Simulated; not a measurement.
# Na2F2, PBEsol: a self-consistent calculation at fixed positions

Program: an electronic-structure code (development build), plane waves with its own PAW datasets. The cell is a known structure type with other elements put in, at an estimated volume, with no exact symmetry. It was generated, and needn't be a real material.

## Input

Lengths are in Å, energies in eV and positions fractional. Keys for the starting density, mixing and convergence are left out.

```yaml
crystal:
  lattice:
    - [-2.28820959, 4.56560135, 2.26242352]
    - [2.31212311, -0.00307532, 2.29248768]
    - [2.300597, 2.28476949, 0.00845079]
  atoms:
    - { symbol: Na, position: [0.003795, 0.948241, 0.011112] }
    - { symbol: Na, position: [0.494209, 0.469956, 0.032881] }
    - { symbol: F, position: [0.244263, 0.736751, 0.506019] }
    - { symbol: F, position: [0.764983, 0.223981, 0.482115] }
kpoints:
  mp_grid: { grid: [4, 6, 7], shift: [0.5, 0.5, 0.0] }
magnetization:
  spin_polarized: false
scf:
  occupations: { method: fermi_dirac }
  lower_state_search: "off"
hamiltonian:
  pseudopotentials: { kind: paw }
  xc: pbesol
basis:
  ecutwfc: 420
```

## Result

- Free energy: -4557.7824 eV per cell, -1139.4456 eV per atom (its zero depends on the PAW datasets)
- Energy extrapolated to zero smearing: -4557.7824 eV per cell
- Valence electrons: 32
- k-points at the start of the run: 84
- Spin: not polarised

Electrons near each atom are the smooth valence density's integral over a sphere (radii in Å: Na 1.40, F 0.96). The spheres may overlap, only waves up to 11 Å⁻¹ are summed, and the values aren't ionic charges.

| Atom | Electrons |
|---|---|
| Na 1 | 8.58 |
| Na 2 | 8.47 |
| F 3 | 6.72 |
| F 4 | 6.72 |

Long-wave Fourier components of the smooth valence density, as its integral over the cell times exp(-iG·r), in electrons:

| h k l | d, Å | Re | Im |
|---|---|---|---|
| 1 0 0 | 5.262 | 0.88 | -0.49 |
| 0 1 1 | 2.778 | -1.42 | 1.55 |
| 0 1 0 | 2.763 | 0.20 | 0.91 |
| 1 0 1 | 2.756 | 0.17 | 0.49 |
| 1 -1 0 | 2.654 | 2.06 | -1.57 |
| 1 1 1 | 2.649 | 2.28 | 0.22 |
| 0 0 1 | 2.636 | 2.24 | -2.12 |
| 2 0 0 | 2.631 | 2.44 | 0.75 |
| 1 -1 -1 | 2.300 | 20.4 | -3.01 |
| 2 0 1 | 2.284 | 20.7 | -1.65 |
| 1 1 0 | 2.281 | 20.4 | 3.89 |
| 2 -1 0 | 2.107 | -1.74 | -1.12 |
| 2 1 1 | 2.096 | -0.23 | 0.83 |
| 1 0 -1 | 2.092 | -1.00 | -0.99 |

This state isn't known to be the ground state.
